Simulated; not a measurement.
# La4Ni2O8, a composed functional: a self-consistent calculation at fixed positions

Program: an electronic-structure code (development build), plane waves with its own PAW datasets. The cell matches entry 1006131 of the Crystallography Open Database, at 0.981 times its volume per atom.

## Input

Lengths are in Å, energies in eV and positions fractional. Keys for the starting density, mixing and convergence are left out.

```yaml
crystal:
  lattice:
    - [-2.69854684, 0.0, 6.20341892]
    - [0.0, -5.49177431, 0.0]
    - [2.69854684, 0.0, 6.20341892]
  atoms:
    - { symbol: La, position: [0.3637, 0.01, 0.3637] }
    - { symbol: La, position: [0.8637, 0.49, 0.8637] }
    - { symbol: La, position: [0.6363, 0.99, 0.6363] }
    - { symbol: La, position: [0.1363, 0.51, 0.1363] }
    - { symbol: Ni, position: [0.0, 0.0, 0.0] }
    - { symbol: Ni, position: [0.5, 0.5, 0.5] }
    - { symbol: O, position: [0.741, 0.75, 0.241] }
    - { symbol: O, position: [0.759, 0.25, 0.259] }
    - { symbol: O, position: [0.259, 0.25, 0.759] }
    - { symbol: O, position: [0.241, 0.75, 0.741] }
    - { symbol: O, position: [0.1783, 0.956, 0.1783] }
    - { symbol: O, position: [0.6783, 0.544, 0.6783] }
    - { symbol: O, position: [0.8217, 0.044, 0.8217] }
    - { symbol: O, position: [0.3217, 0.456, 0.3217] }
kpoints:
  mp_grid: { grid: [4, 4, 4], shift: [0.0, 0.0, 0.0] }
magnetization:
  spin_polarized: false
scf:
  occupations: { method: tetrahedron }
  lower_state_search: "off"
hamiltonian:
  pseudopotentials: { kind: paw }
  xc: { exchange: { slater: 0.32, pbe: 0.68 }, correlation: lyp }
basis:
  ecutwfc: 420
```

## Result

- Free energy: -40802.0691 eV per cell, -2914.4335 eV per atom (its zero depends on the PAW datasets)
- Valence electrons: 128
- k-points at the start of the run: 21
- Spin: not polarised

Electrons near each atom are the smooth valence density's integral over a sphere (radii in Å: La 1.40, Ni 1.38, O 0.95). The spheres may overlap, only waves up to 11 Å⁻¹ are summed, and the values aren't ionic charges.

| Atom | Electrons |
|---|---|
| La 1 | 8.29 |
| La 2 | 8.29 |
| La 3 | 8.29 |
| La 4 | 8.29 |
| Ni 5 | 18.38 |
| Ni 6 | 18.38 |
| O 7 | 5.74 |
| O 8 | 5.74 |
| O 9 | 5.74 |
| O 10 | 5.74 |
| O 11 | 5.64 |
| O 12 | 5.64 |
| O 13 | 5.64 |
| O 14 | 5.64 |

Long-wave Fourier components of the smooth valence density, as its integral over the cell times exp(-iG·r), in electrons:

| h k l | d, Å | Re | Im |
|---|---|---|---|
| 1 0 1 | 6.203 | 37.0 | 0.00 |
| 1 1 1 | 4.112 | 3.71 | 0.00 |
| 1 -1 1 | 4.112 | -3.71 | 0.00 |
| 0 1 1 | 3.676 | 23.6 | 0.00 |
| 0 1 -1 | 3.676 | 23.6 | 0.00 |
| 1 1 0 | 3.676 | 23.6 | 0.00 |
| 1 -1 0 | 3.676 | 23.6 | 0.00 |
| 2 0 2 | 3.102 | 24.8 | 0.00 |
| 1 1 2 | 2.818 | 22.1 | 0.00 |
| 1 -1 2 | 2.818 | 22.1 | 0.00 |
| 2 1 1 | 2.818 | 22.1 | 0.00 |
| 2 -1 1 | 2.818 | 22.1 | 0.00 |
| 0 2 0 | 2.746 | 37.3 | 0.00 |
| 2 1 2 | 2.701 | -8.58 | 0.00 |

This state isn't known to be the ground state.
